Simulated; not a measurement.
# SK2N2, a composed functional: a self-consistent calculation at fixed positions

Program: an electronic-structure code (development build), plane waves with its own PAW datasets. The cell is a known structure type with other elements put in, then strained and with its atoms displaced. It was generated, and needn't be a real material.

## Input

Lengths are in Å, energies in eV and positions fractional. Keys for the starting density, mixing and convergence are left out.

```yaml
crystal:
  lattice:
    - [0.157558, 4.347406, -0.020132]
    - [4.203283, 0.157558, -0.122614]
    - [2.374835, 2.284403, -6.654243]
  atoms:
    - { symbol: S, position: [0.994568, 0.006592, 0.007319] }
    - { symbol: K, position: [0.334071, 0.322328, 0.325355] }
    - { symbol: K, position: [0.651734, 0.662214, 0.675716] }
    - { symbol: "N", position: [0.739106, 0.244084, 0.511805] }
    - { symbol: "N", position: [0.273774, 0.737086, 0.499664] }
kpoints:
  mp_grid: { grid: [3, 3, 2], shift: [0, 0, 0] }
magnetization:
  spin_polarized: false
scf:
  occupations: { method: fermi_dirac }
hamiltonian:
  pseudopotentials: { kind: paw }
  xc: { exchange: pbe, correlation: pbe, exx: { coeff: 0.187 } }
basis:
  ecutwfc: 420
```

## Result

The hybrid ran on the mesh above. Its free energy and density were then corrected to a 5×5×3 mesh, by adding the change that a PBE run showed between the two meshes.

- Free energy: -4734.8657 eV per cell, -946.9731 eV per atom (its zero depends on the PAW datasets)
- Valence electrons: 34
- k-points at the start of the run: 10
- Spin: not polarised

Electrons near each atom are the smooth valence density's integral over a sphere (radii in Å: S 1.32, K 1.40, N 1.02). The spheres may overlap, only waves up to 11 Å⁻¹ are summed, and the values aren't ionic charges.

| Atom | Electrons |
|---|---|
| S 1 | 4.82 |
| K 2 | 8.02 |
| K 3 | 8.06 |
| N 4 | 4.28 |
| N 5 | 4.28 |

Long-wave Fourier components of the smooth valence density, as its integral over the cell times exp(-iG·r), in electrons:

| h k l | d, Å | Re | Im |
|---|---|---|---|
| 0 0 1 | 6.574 | -11.2 | 0.12 |
| 1 0 1 | 4.128 | -2.06 | -0.34 |
| 1 0 0 | 4.112 | -4.01 | -0.14 |
| 0 1 1 | 4.061 | -2.78 | -0.64 |
| 0 1 0 | 3.926 | -2.42 | -0.47 |
| 0 0 2 | 3.287 | 3.38 | -0.73 |
| 1 1 1 | 3.130 | 6.32 | 0.91 |
| 0 1 2 | 3.120 | 12.4 | 0.08 |
| 1 0 2 | 3.093 | 12.8 | 0.26 |
| 1 0 -1 | 3.074 | 13.9 | 0.71 |
| 0 1 -1 | 2.944 | 12.4 | 0.52 |
| 1 -1 0 | 2.909 | 5.68 | 0.77 |
| 1 1 2 | 2.881 | 4.32 | -0.92 |
| 1 1 0 | 2.775 | 3.89 | -0.31 |

This state isn't known to be the ground state.
